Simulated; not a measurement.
# Si10Eu2, r2SCAN: a self-consistent calculation at fixed positions

Program: an electronic-structure code (development build), plane waves with its own PAW datasets. The cell is a known structure type with other elements put in, at an estimated volume. It was generated, and needn't be a real material.

## Input

Lengths are in Å, energies in eV and positions fractional. Keys for the starting density, mixing and convergence are left out.

```yaml
crystal:
  lattice:
    - [4.75362374, 0.0, 0.0]
    - [0.0, 9.41285679, 0.0]
    - [-1.43387225, 0.0, 5.23416336]
  atoms:
    - { symbol: Si, position: [0.2097, 0.25, 0.5715] }
    - { symbol: Si, position: [0.7903, 0.75, 0.4285] }
    - { symbol: Eu, position: [0.45164, 0.25, 0.12384] }
    - { symbol: Eu, position: [0.54836, 0.75, 0.87616] }
    - { symbol: Si, position: [0.7937, 0.042, 0.8909] }
    - { symbol: Si, position: [0.2063, 0.542, 0.1091] }
    - { symbol: Si, position: [0.2063, 0.958, 0.1091] }
    - { symbol: Si, position: [0.7937, 0.458, 0.8909] }
    - { symbol: Si, position: [0.8789, 0.0899, 0.5371] }
    - { symbol: Si, position: [0.1211, 0.5899, 0.4629] }
    - { symbol: Si, position: [0.1211, 0.9101, 0.4629] }
    - { symbol: Si, position: [0.8789, 0.4101, 0.5371] }
kpoints:
  mp_grid: { grid: [4, 2, 4], shift: [0.0, 0.0, 0.0] }
magnetization:
  spin_polarized: false
scf:
  occupations: { method: fermi_dirac, width: 0.0122 }
  lower_state_search: standard
hamiltonian:
  pseudopotentials: { kind: paw }
  xc: r2scan
basis:
  ecutwfc: 500
```

## Result

- Free energy: -23928.2604 eV per cell, -1994.0217 eV per atom (its zero depends on the PAW datasets)
- Energy extrapolated to zero smearing: -23928.2573 eV per cell
- Valence electrons: 74
- k-points at the start of the run: 20 (the crystal's symmetry wasn't imposed)
- Spin: not polarised

Electrons near each atom are the smooth valence density's integral over a sphere (radii in Å: Si 1.40, Eu 1.40). The spheres may overlap, only waves up to 11 Å⁻¹ are summed, and the values aren't ionic charges.

| Atom | Electrons |
|---|---|
| Si 1 | 3.62 |
| Si 2 | 3.62 |
| Eu 3 | 14.78 |
| Eu 4 | 14.78 |
| Si 5 | 3.63 |
| Si 6 | 3.63 |
| Si 7 | 3.63 |
| Si 8 | 3.63 |
| Si 9 | 3.93 |
| Si 10 | 3.93 |
| Si 11 | 3.93 |
| Si 12 | 3.93 |

Long-wave Fourier components of the smooth valence density, as its integral over the cell times exp(-iG·r), in electrons:

| h k l | d, Å | Re | Im |
|---|---|---|---|
| 0 0 1 | 5.234 | 12.4 | 0.00 |
| 0 2 0 | 4.706 | -18.2 | 0.00 |
| 1 0 0 | 4.585 | -13.8 | 0.00 |
| 0 1 1 | 4.574 | -13.2 | 0.00 |
| 0 1 -1 | 4.574 | 13.2 | 0.00 |
| 1 1 0 | 4.122 | -6.10 | 0.00 |
| 1 -1 0 | 4.122 | 6.07 | 0.00 |
| 1 0 -1 | 4.014 | -11.6 | 0.00 |
| 1 1 -1 | 3.692 | -19.3 | 0.00 |
| 1 -1 -1 | 3.692 | 19.3 | 0.00 |
| 0 2 1 | 3.500 | -10.9 | 0.00 |
| 0 2 -1 | 3.500 | -10.9 | 0.00 |
| 1 2 0 | 3.284 | 22.1 | 0.00 |
| 1 -2 0 | 3.284 | 22.1 | 0.00 |

This state isn't known to be the ground state.
